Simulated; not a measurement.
# AgHo, HSE06: a self-consistent calculation at fixed positions

Program: an electronic-structure code (development build), plane waves with its own PAW datasets. The cell is a known structure type with other elements put in, at an estimated volume. It was generated, and needn't be a real material.

## Input

Lengths are in Å, energies in eV and positions fractional. Keys for the starting density, mixing and convergence are left out.

```yaml
crystal:
  lattice:
    - [3.606657, 0.0, 0.0]
    - [0.0, 3.606657, 0.0]
    - [0.0, 0.0, 3.606657]
  atoms:
    - { symbol: Ag, position: [0.0, 0.0, 0.0] }
    - { symbol: Ho, position: [0.5, 0.5, 0.5] }
kpoints:
  mp_grid: { grid: [3, 3, 3], shift: [0, 0, 0] }
magnetization:
  spin_polarized: false
scf:
  occupations: { method: fermi_dirac }
hamiltonian:
  pseudopotentials: { kind: paw }
  xc: hse06
basis:
  ecutwfc: 420
```

## Result

The hybrid ran on the mesh above. Its free energy and density were then corrected to a 5×5×5 mesh, by adding the change that a PBE run showed between the two meshes.

- Free energy: -18909.0733 eV per cell, -9454.5367 eV per atom (its zero depends on the PAW datasets)
- Valence electrons: 40
- Spin: not polarised

Electrons near each atom are the smooth valence density's integral over a sphere (radii in Å: Ag 1.40, Ho 1.40). The spheres may overlap, only waves up to 11 Å⁻¹ are summed, and the values aren't ionic charges.

| Atom | Electrons |
|---|---|
| Ag 1 | 18.20 |
| Ho 2 | 18.78 |

Long-wave Fourier components of the smooth valence density, as its integral over the cell times exp(-iG·r), in electrons:

| h k l | d, Å | Re | Im |
|---|---|---|---|
| 0 0 1 | 3.607 | -0.80 | 0.00 |
| 0 1 0 | 3.607 | -0.77 | 0.00 |
| 1 0 0 | 3.607 | -0.77 | 0.00 |
| 0 1 1 | 2.550 | 22.9 | 0.00 |
| 0 1 -1 | 2.550 | 22.9 | 0.00 |
| 1 0 1 | 2.550 | 22.9 | 0.00 |
| 1 0 -1 | 2.550 | 22.9 | 0.00 |
| 1 1 0 | 2.550 | 23.0 | 0.00 |
| 1 -1 0 | 2.550 | 22.9 | 0.00 |
| 1 1 1 | 2.082 | -1.11 | 0.00 |
| 1 1 -1 | 2.082 | -1.11 | 0.00 |
| 1 -1 1 | 2.082 | -1.13 | 0.00 |
| 1 -1 -1 | 2.082 | -1.13 | 0.00 |
| 0 0 2 | 1.803 | 15.3 | 0.00 |

A later search on this cell and these settings reached a state 311 meV per atom lower, so the state above isn't the ground state.
